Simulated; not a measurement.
# Sn2Yb2, PBE: a self-consistent calculation at fixed positions

Program: an electronic-structure code (development build), plane waves with its own PAW datasets. The cell matches entry 1541076 of the Crystallography Open Database, at 1.040 times its volume per atom.

## Input

Lengths are in Å, energies in eV and positions fractional. Keys for the starting density, mixing and convergence are left out.

```yaml
crystal:
  lattice:
    - [5.02443703, 0.0, 0.0]
    - [0.0, 5.02443703, 0.0]
    - [0.0, 0.0, 4.45716188]
  atoms:
    - { symbol: Sn, position: [0.0, 0.0, 0.0] }
    - { symbol: Sn, position: [0.5, 0.5, 0.0] }
    - { symbol: Yb, position: [0.0, 0.5, 0.5] }
    - { symbol: Yb, position: [0.5, 0.0, 0.5] }
kpoints:
  mp_grid: { grid: [4, 4, 4], shift: [0.0, 0.0, 0.5] }
magnetization:
  spin_polarized: false
scf:
  occupations: { method: fermi_dirac }
hamiltonian:
  pseudopotentials: { kind: paw }
  xc: pbe
basis:
  ecutwfc: 420
```

## Result

- Free energy: -39641.0988 eV per cell, -9910.2747 eV per atom (its zero depends on the PAW datasets)
- Energy extrapolated to zero smearing: -39641.0271 eV per cell
- Valence electrons: 76
- k-points at the start of the run: 12
- Spin: not polarised

Electrons near each atom are the smooth valence density's integral over a sphere (radii in Å: Sn 1.40, Yb 1.40). The spheres may overlap, only waves up to 11 Å⁻¹ are summed, and the values aren't ionic charges.

| Atom | Electrons |
|---|---|
| Sn 1 | 12.24 |
| Sn 2 | 12.24 |
| Yb 3 | 22.02 |
| Yb 4 | 22.02 |

Long-wave Fourier components of the smooth valence density, as its integral over the cell times exp(-iG·r), in electrons:

| h k l | d, Å | Re | Im |
|---|---|---|---|
| 0 0 1 | 4.457 | -18.0 | 0.00 |
| 1 1 0 | 3.553 | -17.2 | 0.00 |
| 1 -1 0 | 3.553 | -17.2 | 0.00 |
| 1 1 1 | 2.778 | 46.5 | 0.00 |
| 1 1 -1 | 2.778 | 46.5 | 0.00 |
| 1 -1 1 | 2.778 | 46.5 | 0.00 |
| 1 -1 -1 | 2.778 | 46.5 | 0.00 |
| 0 2 0 | 2.512 | 43.0 | 0.00 |
| 2 0 0 | 2.512 | 43.0 | 0.00 |
| 0 0 2 | 2.229 | 38.3 | 0.00 |
| 0 2 1 | 2.188 | -14.6 | 0.00 |
| 0 2 -1 | 2.188 | -14.6 | 0.00 |
| 2 0 1 | 2.188 | -14.6 | 0.00 |
| 2 0 -1 | 2.188 | -14.6 | 0.00 |

This state isn't known to be the ground state.
